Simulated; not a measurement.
# Sn4O8, a composed functional: a self-consistent calculation at fixed positions

Program: an electronic-structure code (development build), plane waves with its own PAW datasets. The cell is strained, with displaced atoms. It was generated, and needn't be a real material.

## Input

Lengths are in Å, energies in eV and positions fractional. Keys for the starting density, mixing and convergence are left out.

```yaml
crystal:
  lattice:
    - [4.798276, 0.068865, 0.145358]
    - [0.068865, 4.774507, 0.187457]
    - [0.195518, 0.252144, 6.536915]
  atoms:
    - { symbol: Sn, position: [0.00077, 0.016757, 0.999097] }
    - { symbol: Sn, position: [0.010725, 0.988401, 0.50855] }
    - { symbol: Sn, position: [0.516484, 0.51445, 0.269184] }
    - { symbol: Sn, position: [0.505296, 0.50704, 0.745711] }
    - { symbol: O, position: [0.306507, 0.318662, 0.974623] }
    - { symbol: O, position: [0.315437, 0.29739, 0.494213] }
    - { symbol: O, position: [0.234242, 0.808655, 0.256334] }
    - { symbol: O, position: [0.201275, 0.817606, 0.760917] }
    - { symbol: O, position: [0.738701, 0.701997, 0.990135] }
    - { symbol: O, position: [0.697019, 0.690512, 0.482225] }
    - { symbol: O, position: [0.825962, 0.200948, 0.249765] }
    - { symbol: O, position: [0.802958, 0.184558, 0.73612] }
kpoints:
  mp_grid: { grid: [4, 4, 3], shift: [0.0, 0.5, 0.0] }
magnetization:
  spin_polarized: false
scf:
  occupations: { method: fermi_dirac }
  lower_state_search: "off"
hamiltonian:
  pseudopotentials: { kind: paw }
  xc: { exchange: r2scan, correlation: pbe }
basis:
  ecutwfc: 500
```

## Result

- Free energy: -28703.2111 eV per cell, -2391.9343 eV per atom (its zero depends on the PAW datasets)
- Energy extrapolated to zero smearing: -28703.2111 eV per cell
- Valence electrons: 104
- k-points at the start of the run: 24
- Spin: not polarised

Electrons near each atom are the smooth valence density's integral over a sphere (radii in Å: Sn 1.40, O 0.95). The spheres may overlap, only waves up to 11 Å⁻¹ are summed, and the values aren't ionic charges.

| Atom | Electrons |
|---|---|
| Sn 1 | 12.53 |
| Sn 2 | 12.49 |
| Sn 3 | 12.79 |
| Sn 4 | 12.61 |
| O 5 | 5.80 |
| O 6 | 5.81 |
| O 7 | 5.81 |
| O 8 | 5.83 |
| O 9 | 5.74 |
| O 10 | 5.85 |
| O 11 | 5.79 |
| O 12 | 5.82 |

Long-wave Fourier components of the smooth valence density, as its integral over the cell times exp(-iG·r), in electrons:

| h k l | d, Å | Re | Im |
|---|---|---|---|
| 0 0 1 | 6.513 | -2.06 | 1.17 |
| 1 0 0 | 4.791 | 0.24 | 0.48 |
| 0 1 0 | 4.763 | 0.51 | 1.02 |
| 0 1 1 | 3.993 | 2.17 | 0.27 |
| 1 0 1 | 3.972 | 4.06 | 0.95 |
| 1 0 -1 | 3.756 | 1.95 | -0.59 |
| 0 1 -1 | 3.712 | -0.15 | -1.81 |
| 1 1 0 | 3.421 | 38.6 | -3.89 |
| 1 -1 0 | 3.336 | 38.6 | -0.53 |
| 0 0 2 | 3.257 | -0.08 | 4.48 |
| 1 1 1 | 3.157 | -5.55 | 1.39 |
| 1 -1 -1 | 2.985 | -2.02 | 0.13 |
| 1 -1 1 | 2.954 | -0.07 | 2.95 |
| 1 1 -1 | 2.915 | 1.29 | 0.24 |

This state isn't known to be the ground state.
